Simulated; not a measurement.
# N8Mo2Hg2, a composed functional +U: a self-consistent calculation at fixed positions

Program: an electronic-structure code (development build), plane waves with its own PAW datasets. The cell is a slab in vacuum. It was generated, and needn't be a real material.

## Input

Lengths are in Å, energies in eV and positions fractional. Keys for the starting density, mixing and convergence are left out.

```yaml
crystal:
  lattice:
    - [6.229305, 0.0, 0.0]
    - [3.162517, -6.187115, 0.0]
    - [0.0, 0.0, 17.165127]
  atoms:
    - { symbol: "N", position: [0.161491, 0.861684, 0.019486] }
    - { symbol: "N", position: [0.938971, 0.303926, 0.067486] }
    - { symbol: "N", position: [0.660997, 0.512165, 0.188314] }
    - { symbol: "N", position: [0.929523, 0.025947, 0.155601] }
    - { symbol: "N", position: [0.355941, 0.067845, 0.181754] }
    - { symbol: "N", position: [0.103607, 0.517361, 0.172493] }
    - { symbol: "N", position: [0.482505, 0.308044, 0.044646] }
    - { symbol: "N", position: [0.709118, 0.861063, 0.034562] }
    - { symbol: Mo, position: [0.03556, 0.268571, 0.179059], spin: 2.0 }
    - { symbol: Mo, position: [0.756002, 0.087403, 0.032031], spin: 2.0 }
    - { symbol: Hg, position: [0.456689, 0.635479, 0.098252] }
    - { symbol: Hg, position: [0.824833, 0.856639, 0.247118] }
kpoints:
  mp_grid: { grid: [3, 3, 1], shift: [0.0, 0.5, 0.0] }
magnetization:
  spin_polarized: true
scf:
  occupations: { method: fermi_dirac }
hamiltonian:
  pseudopotentials: { kind: paw }
  xc: { exchange: b88, correlation: pbe }
  hubbard:
    projectors: all-electron-ortho-atomic
    sites: [{ species: Mo, l: d, u_eff: 1.69 }]
basis:
  ecutwfc: 420
```

## Result

- Free energy: -40707.1692 eV per cell, -3392.2641 eV per atom (its zero depends on the PAW datasets)
- Energy extrapolated to zero smearing: -40707.0989 eV per cell
- Valence electrons: 108
- k-points at the start of the run: 5
- Spin: collinear
- Total spin moment of the cell: about -3.8 μB

Electrons near each atom are the smooth valence density's integral over a sphere (radii in Å: N 1.02, Mo 1.40, Hg 1.40). The spheres may overlap, only waves up to 11 Å⁻¹ are summed, and the values aren't ionic charges. The spin moments are the program's own, from other spheres that don't overlap.

| Atom | Electrons | Spin moment, μB |
|---|---|---|
| N 1 | 4.33 | 1.35 |
| N 2 | 4.51 | -0.89 |
| N 3 | 4.59 | -1.01 |
| N 4 | 4.54 | -0.53 |
| N 5 | 4.60 | -0.68 |
| N 6 | 4.48 | -0.91 |
| N 7 | 4.87 | -0.31 |
| N 8 | 4.77 | -0.43 |
| Mo 9 | 13.25 | 0.34 |
| Mo 10 | 13.69 | 0.10 |
| Hg 11 | 18.69 | -0.07 |
| Hg 12 | 18.42 | -0.01 |

Long-wave Fourier components of the smooth valence density, as its integral over the cell times exp(-iG·r), in electrons:

| h k l | d, Å | Re | Im |
|---|---|---|---|
| 0 0 1 | 17.165 | 63.8 | -68.7 |
| 0 0 2 | 8.583 | -3.60 | -58.1 |
| 0 1 0 | 6.187 | 10.2 | 5.93 |
| 0 1 1 | 5.821 | 9.37 | -6.06 |
| 0 1 -1 | 5.821 | -3.20 | 2.26 |
| 0 0 3 | 5.722 | -12.8 | -12.7 |
| 1 1 0 | 5.581 | 10.3 | 4.46 |
| 1 0 0 | 5.547 | 5.93 | 20.5 |
| 1 1 1 | 5.308 | 17.7 | 0.30 |
| 1 1 -1 | 5.308 | 16.8 | -3.50 |
| 1 0 1 | 5.278 | 7.47 | -2.65 |
| 1 0 -1 | 5.278 | -18.3 | 17.8 |
| 0 1 2 | 5.019 | -3.28 | 0.47 |
| 0 1 -2 | 5.019 | 2.65 | -13.2 |

This state isn't known to be the ground state.
